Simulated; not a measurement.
# Y2K2S4, a composed functional: a self-consistent calculation at fixed positions

Program: an electronic-structure code (development build), plane waves with its own PAW datasets. The cell is strained, with displaced atoms. It was generated, and needn't be a real material.

## Input

Lengths are in Å, energies in eV and positions fractional. Keys for the starting density, mixing and convergence are left out.

```yaml
crystal:
  lattice:
    - [6.080594, 3.51743, -0.018386]
    - [-2.04714, 3.552548, 0.017766]
    - [-0.022649, -2.344229, 7.551221]
  atoms:
    - { symbol: "Y", position: [0.274432, 0.766514, 0.476488] }
    - { symbol: "Y", position: [0.752611, 0.28306, 0.507028] }
    - { symbol: K, position: [0.965063, 0.979725, 0.975404] }
    - { symbol: K, position: [0.519916, 0.45816, 0.004027] }
    - { symbol: S, position: [0.141408, 0.393936, 0.715998] }
    - { symbol: S, position: [0.586949, 0.859359, 0.686428] }
    - { symbol: S, position: [0.355731, 0.158129, 0.29445] }
    - { symbol: S, position: [0.912495, 0.629173, 0.281343] }
kpoints:
  mp_grid: { grid: [3, 5, 3], shift: [0.0, 0.5, 0.5] }
magnetization:
  spin_polarized: false
scf:
  occupations: { method: methfessel_paxton, width: 0.0451 }
  lower_state_search: "off"
hamiltonian:
  pseudopotentials: { kind: paw }
  xc: { exchange: r2scan, correlation: pbe }
basis:
  ecutwfc: 500
```

## Result

- Free energy: -14443.9851 eV per cell, -1805.4981 eV per atom (its zero depends on the PAW datasets)
- Energy extrapolated to zero smearing: -14443.9851 eV per cell
- Valence electrons: 64
- k-points at the start of the run: 23
- Spin: not polarised

Electrons near each atom are the smooth valence density's integral over a sphere (radii in Å: Y 1.40, K 1.40, S 1.32). The spheres may overlap, only waves up to 11 Å⁻¹ are summed, and the values aren't ionic charges.

| Atom | Electrons |
|---|---|
| Y 1 | 8.87 |
| Y 2 | 8.60 |
| K 3 | 7.85 |
| K 4 | 7.84 |
| S 5 | 5.32 |
| S 6 | 5.48 |
| S 7 | 5.47 |
| S 8 | 5.36 |

Long-wave Fourier components of the smooth valence density, as the integral over the cell of the density times exp(-iG·r), in electrons:

| h k l | d, Å | Re | Im |
|---|---|---|---|
| 0 0 1 | 7.557 | -8.71 | -0.17 |
| 1 0 0 | 6.936 | -1.18 | -0.15 |
| 1 0 -1 | 5.567 | 3.47 | 3.27 |
| 1 0 1 | 4.750 | 0.40 | 2.09 |
| 0 1 0 | 3.966 | -1.71 | -0.48 |
| 0 1 -1 | 3.949 | 0.08 | -2.06 |
| 0 0 2 | 3.778 | 11.7 | 2.04 |
| 1 0 -2 | 3.563 | -5.02 | 1.02 |
| 1 -1 0 | 3.501 | -1.10 | -2.27 |
| 1 1 -1 | 3.498 | 1.93 | 5.26 |
| 2 0 0 | 3.468 | 0.60 | 3.05 |
| 1 1 0 | 3.387 | 9.47 | 0.62 |
| 1 -1 1 | 3.368 | 9.92 | -0.73 |
| 2 0 -1 | 3.360 | 9.65 | -1.89 |

This state isn't known to be the ground state.
